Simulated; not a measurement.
# O2Cm, PBE0: a self-consistent calculation at fixed positions

Program: an electronic-structure code (development build), plane waves with its own PAW datasets. The cell is a crystal's, with a point defect. It was generated, and needn't be a real material.

## Input

Lengths are in Å, energies in eV and positions fractional. Keys for the starting density, mixing and convergence are left out.

```yaml
crystal:
  lattice:
    - [0.047605, 2.809627, 2.785332]
    - [2.744215, 0.064063, 2.768873]
    - [2.751738, 2.800692, 0.05654]
  atoms:
    - { symbol: O, position: [0.009717, 0.041526, 0.986169] }
    - { symbol: O, position: [0.274608, 0.210248, 0.291621] }
    - { symbol: Cm, position: [0.738044, 0.75169, 0.766169], spin: 7.0 }
kpoints:
  mp_grid: { grid: [6, 6, 6], shift: [0, 0, 0] }
magnetization:
  spin_polarized: true
scf:
  occupations: { method: fermi_dirac, width: 0.0297 }
hamiltonian:
  pseudopotentials: { kind: paw }
  xc: pbe0
basis:
  ecutwfc: 420
```

## Result

- Free energy: -17323.7538 eV per cell, -5774.5846 eV per atom (its zero depends on the PAW datasets)
- Energy extrapolated to zero smearing: -17323.7538 eV per cell
- Valence electrons: 30
- k-points at the start of the run: 112
- Spin: collinear
- Total spin moment of the cell: about 6.0 μB

Electrons near each atom are the smooth valence density's integral over a sphere (radii in Å: O 0.95, Cm 1.40). The spheres may overlap, only waves up to 11 Å⁻¹ are summed, and the values aren't ionic charges. The spin moments are the program's own, from other spheres that don't overlap.

| Atom | Electrons | Spin moment, μB |
|---|---|---|
| O 1 | 5.70 | -0.37 |
| O 2 | 5.49 | -0.61 |
| Cm 3 | 15.32 | 6.27 |

Long-wave Fourier components of the smooth valence density, as the integral over the cell of the density times exp(-iG·r), in electrons:

| h k l | d, Å | Re | Im |
|---|---|---|---|
| 1 1 1 | 3.238 | 5.07 | -6.81 |
| 1 0 0 | 3.164 | 3.29 | 5.18 |
| 0 0 1 | 3.151 | 4.54 | 5.88 |
| 0 1 0 | 3.140 | 5.83 | 4.35 |
| 1 0 1 | 2.772 | -8.41 | 2.07 |
| 1 1 0 | 2.748 | -8.92 | -2.31 |
| 0 1 1 | 2.724 | -8.65 | 0.30 |
| 2 1 1 | 1.978 | 10.9 | -1.57 |
| 1 1 2 | 1.962 | 10.9 | -2.42 |
| 1 2 1 | 1.948 | 10.5 | -1.41 |
| 0 1 -1 | 1.926 | 10.3 | 0.86 |
| 1 -1 0 | 1.924 | 10.3 | -0.07 |
| 1 0 -1 | 1.921 | 10.8 | 0.77 |
| 2 1 2 | 1.691 | 1.30 | 1.49 |

This state isn't known to be the ground state. An open f shell has many self-consistent states, and a run often ends in a higher one.
